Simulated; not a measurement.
# B2O6Ti2, a composed functional: a self-consistent calculation at fixed positions

Program: an electronic-structure code (development build), plane waves with its own PAW datasets. The cell is a known structure type with other elements put in, then strained and with its atoms displaced. It was generated, and needn't be a real material.

## Input

Lengths are in Å, energies in eV and positions fractional. Keys for the starting density, mixing and convergence are left out.

```yaml
crystal:
  lattice:
    - [2.246444, 3.965792, -0.022921]
    - [-2.449918, 4.083267, -0.089794]
    - [0.137626, -2.750947, 4.809078]
  atoms:
    - { symbol: B, position: [0.245291, 0.255105, 0.748887] }
    - { symbol: B, position: [0.739863, 0.749338, 0.255591] }
    - { symbol: O, position: [0.959061, 0.252316, 0.74795] }
    - { symbol: O, position: [0.53945, 0.958909, 0.747983] }
    - { symbol: O, position: [0.239223, 0.54686, 0.734912] }
    - { symbol: O, position: [0.049305, 0.74693, 0.239825] }
    - { symbol: O, position: [0.460666, 0.063468, 0.258722] }
    - { symbol: O, position: [0.735445, 0.490325, 0.259858] }
    - { symbol: Ti, position: [0.005686, 0.991702, 0.004942] }
    - { symbol: Ti, position: [0.481063, 0.50476, 0.499201] }
kpoints:
  mp_grid: { grid: [5, 5, 4], shift: [0.5, 0.0, 0.5] }
magnetization:
  spin_polarized: false
scf:
  occupations: { method: fermi_dirac, width: 0.1064 }
  lower_state_search: "off"
hamiltonian:
  pseudopotentials: { kind: paw }
  xc: { exchange: { rpw86: 0.24, slater: 0.76 }, correlation: pbe }
basis:
  ecutwfc: 420
```

## Result

- Free energy: -8529.3032 eV per cell, -852.9303 eV per atom (its zero depends on the PAW datasets)
- Energy extrapolated to zero smearing: -8529.1503 eV per cell
- Valence electrons: 66
- k-points at the start of the run: 50
- Spin: not polarised

Electrons near each atom are the smooth valence density's integral over a sphere (radii in Å: B 1.15, O 0.95, Ti 1.40). The spheres may overlap, only waves up to 11 Å⁻¹ are summed, and the values aren't ionic charges.

| Atom | Electrons |
|---|---|
| B 1 | 5.45 |
| B 2 | 5.54 |
| O 3 | 5.91 |
| O 4 | 5.87 |
| O 5 | 5.88 |
| O 6 | 5.83 |
| O 7 | 5.88 |
| O 8 | 5.98 |
| Ti 9 | 11.36 |
| Ti 10 | 11.67 |

Long-wave Fourier components of the smooth valence density, as its integral over the cell times exp(-iG·r), in electrons:

| h k l | d, Å | Re | Im |
|---|---|---|---|
| 0 0 1 | 4.769 | -1.02 | -0.32 |
| 0 1 0 | 3.938 | -0.57 | 1.21 |
| 1 1 -1 | 3.897 | -0.22 | -0.19 |
| 1 0 0 | 3.832 | -0.19 | -1.57 |
| 0 1 -1 | 3.646 | 8.82 | 0.25 |
| 1 1 0 | 3.464 | 7.81 | 1.26 |
| 1 0 -1 | 3.454 | 9.07 | -0.06 |
| 1 1 -2 | 2.709 | 18.1 | 1.45 |
| 1 0 1 | 2.670 | 19.3 | 1.26 |
| 0 1 1 | 2.657 | 19.5 | 0.65 |
| 0 1 -2 | 2.398 | -0.39 | 0.10 |
| 0 0 2 | 2.384 | -12.0 | -0.75 |
| 1 2 -1 | 2.378 | 1.82 | 2.64 |
| 1 -1 0 | 2.345 | 3.46 | -0.18 |

This state isn't known to be the ground state.
